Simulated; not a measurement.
# CH4, a composed functional: a self-consistent calculation at fixed positions

Program: an electronic-structure code (development build), plane waves with its own PAW datasets. The system is an isolated atom, molecule or cluster in a periodic box.

## Input

Lengths are in Å, energies in eV and positions fractional. Keys for the starting density, mixing and convergence are left out.

```yaml
crystal:
  lattice:
    - [9.312109, 0.0, 0.0]
    - [0.0, 9.143711, 0.0]
    - [0.0, 0.0, 9.166467]
  atoms:
    - { symbol: C, position: [0.486597109, 0.525956695, 0.518265515] }
    - { symbol: H, position: [0.436384687, 0.417139598, 0.473034519] }
    - { symbol: H, position: [0.409596143, 0.582860402, 0.583895943] }
    - { symbol: H, position: [0.590403857, 0.499505658, 0.552763207] }
    - { symbol: H, position: [0.519295939, 0.579249829, 0.416104057] }
kpoints:
  mp_grid: { grid: [1, 1, 1], shift: [0.0, 0.0, 0.0] }
magnetization:
  spin_polarized: true
scf:
  occupations: { method: fermi_dirac }
hamiltonian:
  pseudopotentials: { kind: paw }
  xc: { exchange: r2scan, correlation: pbesol }
total_charge: 1
basis:
  ecutwfc: 500
```

## Result

- Free energy: -306.9656 eV per cell, -61.3931 eV per atom (its zero depends on the PAW datasets)
- Energy extrapolated to zero smearing: -306.9652 eV per cell
- Valence electrons: 7
- k-points at the start of the run: 1
- Spin: collinear
- Total spin moment of the cell: about 1.0 μB

Electrons near each atom are the smooth valence density's integral over a sphere (radii in Å: C 1.06, H 0.66). The spheres may overlap, only waves up to 11 Å⁻¹ are summed, and the values aren't ionic charges. The spin moments are the program's own, from other spheres that don't overlap.

| Atom | Electrons | Spin moment, μB |
|---|---|---|
| C 1 | 4.39 | 0.10 |
| H 2 | 0.66 | 0.12 |
| H 3 | 0.86 | 0.00 |
| H 4 | 0.89 | 0.02 |
| H 5 | 0.71 | 0.15 |

Long-wave Fourier components of the smooth valence density, as its integral over the cell times exp(-iG·r), in electrons:

| h k l | d, Å | Re | Im |
|---|---|---|---|
| 1 0 0 | 9.312 | -6.38 | -0.51 |
| 0 0 1 | 9.166 | -6.41 | 0.61 |
| 0 1 0 | 9.144 | -6.39 | 0.97 |
| 1 0 1 | 6.533 | 5.93 | -0.05 |
| 1 0 -1 | 6.533 | 5.76 | 0.97 |
| 1 1 0 | 6.524 | 5.92 | -0.48 |
| 1 -1 0 | 6.524 | 5.75 | 1.31 |
| 0 1 1 | 6.474 | 5.68 | -1.42 |
| 0 1 -1 | 6.474 | 6.04 | -0.28 |
| 1 1 1 | 5.315 | -5.33 | 1.00 |
| 1 1 -1 | 5.315 | -5.51 | -0.19 |
| 1 -1 1 | 5.315 | -5.50 | -0.80 |
| 1 -1 -1 | 5.315 | -5.08 | -1.51 |
| 2 0 0 | 4.656 | 4.81 | 0.84 |

This state isn't known to be the ground state.
